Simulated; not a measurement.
# F4Cl4Sn4, PBEsol: a self-consistent calculation at fixed positions

Program: an electronic-structure code (development build), plane waves with its own PAW datasets. The cell is a slab in vacuum. It was generated, and needn't be a real material.

## Input

Lengths are in Å, energies in eV and positions fractional. Keys for the starting density, mixing and convergence are left out.

```yaml
crystal:
  lattice:
    - [4.55059, 0.0, 0.0]
    - [0.26919, 6.259322, 0.0]
    - [0.0, 0.0, 18.317382]
  atoms:
    - { symbol: F, position: [0.766211, 0.398162, 0.152062] }
    - { symbol: F, position: [0.294355, 0.117002, 0.40813] }
    - { symbol: F, position: [0.782973, 0.946614, 0.387864] }
    - { symbol: F, position: [0.293688, 0.588634, 0.137348] }
    - { symbol: Cl, position: [0.750585, 0.426356, 0.330542] }
    - { symbol: Cl, position: [0.259966, 0.152739, 0.056633] }
    - { symbol: Cl, position: [0.769525, 0.918858, 0.217792] }
    - { symbol: Cl, position: [0.324897, 0.627229, 0.48157] }
    - { symbol: Sn, position: [0.790323, 0.255285, 0.445059] }
    - { symbol: Sn, position: [0.275339, 0.279772, 0.189144] }
    - { symbol: Sn, position: [0.67678, 0.70368, 0.089767] }
    - { symbol: Sn, position: [0.304572, 0.804524, 0.368707] }
kpoints:
  mp_grid: { grid: [4, 3, 1], shift: [0.0, 0.5, 0.0] }
magnetization:
  spin_polarized: false
scf:
  occupations: { method: fermi_dirac }
  lower_state_search: "off"
hamiltonian:
  pseudopotentials: { kind: paw }
  xc: pbesol
basis:
  ecutwfc: 420
```

## Result

- Free energy: -31251.3208 eV per cell, -2604.2767 eV per atom (its zero depends on the PAW datasets)
- Energy extrapolated to zero smearing: -31251.3208 eV per cell
- Valence electrons: 112
- k-points at the start of the run: 7
- Spin: not polarised

Electrons near each atom are the smooth valence density's integral over a sphere (radii in Å: F 0.96, Cl 1.28, Sn 1.40). The spheres may overlap, only waves up to 11 Å⁻¹ are summed, and the values aren't ionic charges.

| Atom | Electrons |
|---|---|
| F 1 | 6.66 |
| F 2 | 6.69 |
| F 3 | 6.67 |
| F 4 | 6.71 |
| Cl 5 | 6.23 |
| Cl 6 | 6.16 |
| Cl 7 | 6.13 |
| Cl 8 | 6.24 |
| Sn 9 | 12.06 |
| Sn 10 | 11.98 |
| Sn 11 | 11.98 |
| Sn 12 | 12.16 |

Long-wave Fourier components of the smooth valence density, as the integral over the cell of the density times exp(-iG·r), in electrons:

| h k l | d, Å | Re | Im |
|---|---|---|---|
| 0 0 1 | 18.317 | -10.4 | -70.0 |
| 0 0 2 | 9.159 | 7.44 | 0.49 |
| 0 1 0 | 6.259 | -2.53 | -4.14 |
| 0 0 3 | 6.106 | -16.6 | -43.7 |
| 0 1 1 | 5.923 | -13.3 | 5.38 |
| 0 1 -1 | 5.923 | -7.73 | 1.95 |
| 0 1 2 | 5.168 | 1.35 | 20.8 |
| 0 1 -2 | 5.168 | 2.36 | -17.8 |
| 0 0 4 | 4.579 | -28.9 | 19.8 |
| 1 0 0 | 4.546 | -10.7 | 0.17 |
| 1 0 1 | 4.412 | -2.70 | 5.82 |
| 1 0 -1 | 4.412 | -2.70 | -6.71 |
| 0 1 3 | 4.371 | 20.9 | 9.89 |
| 0 1 -3 | 4.371 | 10.8 | 16.1 |

This state isn't known to be the ground state.
